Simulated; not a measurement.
# Pr2N2, a composed functional +U: a self-consistent calculation at fixed positions

Program: an electronic-structure code (development build), plane waves with its own PAW datasets. The cell is a known structure type with other elements put in, at an estimated volume. It was generated, and needn't be a real material.

## Input

Lengths are in Å, energies in eV and positions fractional. Keys for the starting density, mixing and convergence are left out.

```yaml
crystal:
  lattice:
    - [2.555957, 5.111914, 2.555957]
    - [2.555957, 0.0, 2.555957]
    - [-2.555957, 0.0, 2.555957]
  atoms:
    - { symbol: Pr, position: [0.0, 0.0, 0.0], spin: 2.0 }
    - { symbol: Pr, position: [0.5, 0.0, 0.5], spin: 2.0 }
    - { symbol: "N", position: [0.0, 0.5, 0.5] }
    - { symbol: "N", position: [0.5, 0.5, 0.0] }
kpoints:
  mp_grid: { grid: [4, 6, 5], shift: [0.0, 0.5, 0.5] }
magnetization:
  spin_polarized: true
scf:
  occupations: { method: gaussian, width: 0.0223 }
hamiltonian:
  pseudopotentials: { kind: paw }
  xc: { exchange: r2scan, correlation: pbesol }
  hubbard:
    projectors: all-electron-ortho-atomic
    sites: [{ species: Pr, l: f, u_eff: 6.44 }]
basis:
  ecutwfc: 500
```

## Result

- Free energy: -14695.6107 eV per cell, -3673.9027 eV per atom (its zero depends on the PAW datasets)
- Energy extrapolated to zero smearing: -14695.6107 eV per cell
- Valence electrons: 36
- k-points at the start of the run: 60 (the crystal's symmetry wasn't imposed)
- Spin: collinear
- Total spin moment of the cell: about 4.0 μB

Electrons near each atom are the smooth valence density's integral over a sphere (radii in Å: Pr 1.40, N 1.02). The spheres may overlap, only waves up to 11 Å⁻¹ are summed, and the values aren't ionic charges. The spin moments are the program's own, from other spheres that don't overlap.

| Atom | Electrons | Spin moment, μB |
|---|---|---|
| Pr 1 | 10.46 | 1.95 |
| Pr 2 | 10.46 | 1.95 |
| N 3 | 4.86 | -0.08 |
| N 4 | 4.86 | -0.08 |

Long-wave Fourier components of the smooth valence density, as its integral over the cell times exp(-iG·r), in electrons:

| h k l | d, Å | Re | Im |
|---|---|---|---|
| 0 1 0 | 2.951 | 3.95 | 0.00 |
| 1 0 1 | 2.951 | 3.92 | 0.00 |
| 1 0 -1 | 2.951 | 3.92 | 0.00 |
| 2 1 0 | 2.951 | 3.95 | 0.00 |
| 1 1 1 | 2.556 | 14.8 | 0.00 |
| 1 1 -1 | 2.556 | 14.8 | 0.00 |
| 2 0 0 | 2.556 | 14.8 | 0.00 |
| 1 -1 0 | 2.087 | 0.05 | 0.00 |
| 3 1 0 | 2.087 | -0.05 | 0.00 |
| 2 2 0 | 1.807 | 6.59 | 0.00 |
| 0 0 2 | 1.807 | 6.54 | 0.00 |
| 1 -1 1 | 1.807 | 6.56 | 0.00 |
| 1 -1 -1 | 1.807 | 6.56 | 0.00 |
| 3 1 1 | 1.807 | 6.56 | 0.00 |

This state isn't known to be the ground state. An open f shell has many self-consistent states, and a run often ends in a higher one.
